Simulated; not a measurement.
# ZnO4H8, a composed functional: a self-consistent calculation at fixed positions

Program: an electronic-structure code (development build), plane waves with its own PAW datasets. The system is an isolated atom, molecule or cluster in a periodic box.

## Input

Lengths are in Å, energies in eV and positions fractional. Keys for the starting density, mixing and convergence are left out.

```yaml
crystal:
  lattice:
    - [14.33145, 0.0, 0.0]
    - [0.0, 12.619551, 0.0]
    - [0.0, 0.0, 14.352327]
  atoms:
    - { symbol: Zn, position: [0.501969761, 0.489000244, 0.492875023] }
    - { symbol: O, position: [0.624310919, 0.550897239, 0.47353659] }
    - { symbol: H, position: [0.675911759, 0.511499022, 0.469455955] }
    - { symbol: H, position: [0.64240622, 0.631947751, 0.476365227] }
    - { symbol: O, position: [0.522632239, 0.477822032, 0.627241254] }
    - { symbol: H, position: [0.554589849, 0.426081333, 0.654847743] }
    - { symbol: H, position: [0.514388008, 0.541573945, 0.676383191] }
    - { symbol: O, position: [0.371497003, 0.450313737, 0.523971342] }
    - { symbol: H, position: [0.357359812, 0.368052249, 0.516829993] }
    - { symbol: H, position: [0.324088241, 0.48110434, 0.532123582] }
    - { symbol: O, position: [0.467644196, 0.510104074, 0.36688002] }
    - { symbol: H, position: [0.484545531, 0.454694174, 0.323616809] }
    - { symbol: H, position: [0.450214282, 0.575938663, 0.337944494] }
kpoints:
  mp_grid: { grid: [1, 1, 1], shift: [0.0, 0.0, 0.0] }
magnetization:
  spin_polarized: false
scf:
  occupations: { method: fermi_dirac, width: 0.018 }
  lower_state_search: "off"
hamiltonian:
  pseudopotentials: { kind: paw }
  xc: { exchange: r2scan, correlation: pbesol }
basis:
  ecutwfc: 500
```

## Result

- Free energy: -5732.4741 eV per cell, -440.9595 eV per atom (its zero depends on the PAW datasets)
- Energy extrapolated to zero smearing: -5732.4741 eV per cell
- Valence electrons: 44
- k-points at the start of the run: 1
- Spin: not polarised

Electrons near each atom are the smooth valence density's integral over a sphere (radii in Å: Zn 1.40, O 0.95, H 0.66). The spheres may overlap, only waves up to 11 Å⁻¹ are summed, and the values aren't ionic charges.

| Atom | Electrons |
|---|---|
| Zn 1 | 11.87 |
| O 2 | 6.06 |
| H 3 | 1.26 |
| H 4 | 0.84 |
| O 5 | 6.04 |
| H 6 | 1.27 |
| H 7 | 0.80 |
| O 8 | 6.16 |
| H 9 | 0.82 |
| H 10 | 1.64 |
| O 11 | 6.08 |
| H 12 | 1.04 |
| H 13 | 1.05 |

Long-wave Fourier components of the smooth valence density, as its integral over the cell times exp(-iG·r), in electrons:

| h k l | d, Å | Re | Im |
|---|---|---|---|
| 0 0 1 | 14.352 | -37.3 | -0.82 |
| 1 0 0 | 14.331 | -37.6 | -0.22 |
| 0 1 0 | 12.620 | -41.2 | -1.36 |
| 1 0 1 | 10.141 | 31.1 | 0.82 |
| 1 0 -1 | 10.141 | 31.7 | -0.64 |
| 0 1 1 | 9.477 | 36.7 | 2.02 |
| 0 1 -1 | 9.477 | 33.2 | 0.44 |
| 1 1 0 | 9.471 | 32.2 | 1.56 |
| 1 -1 0 | 9.471 | 38.8 | -1.01 |
| 1 1 1 | 7.905 | -27.4 | -1.96 |
| 1 1 -1 | 7.905 | -25.1 | -0.65 |
| 1 -1 1 | 7.905 | -31.2 | 0.26 |
| 1 -1 -1 | 7.905 | -34.8 | 1.78 |
| 0 0 2 | 7.176 | 22.8 | 1.19 |

This state isn't known to be the ground state.
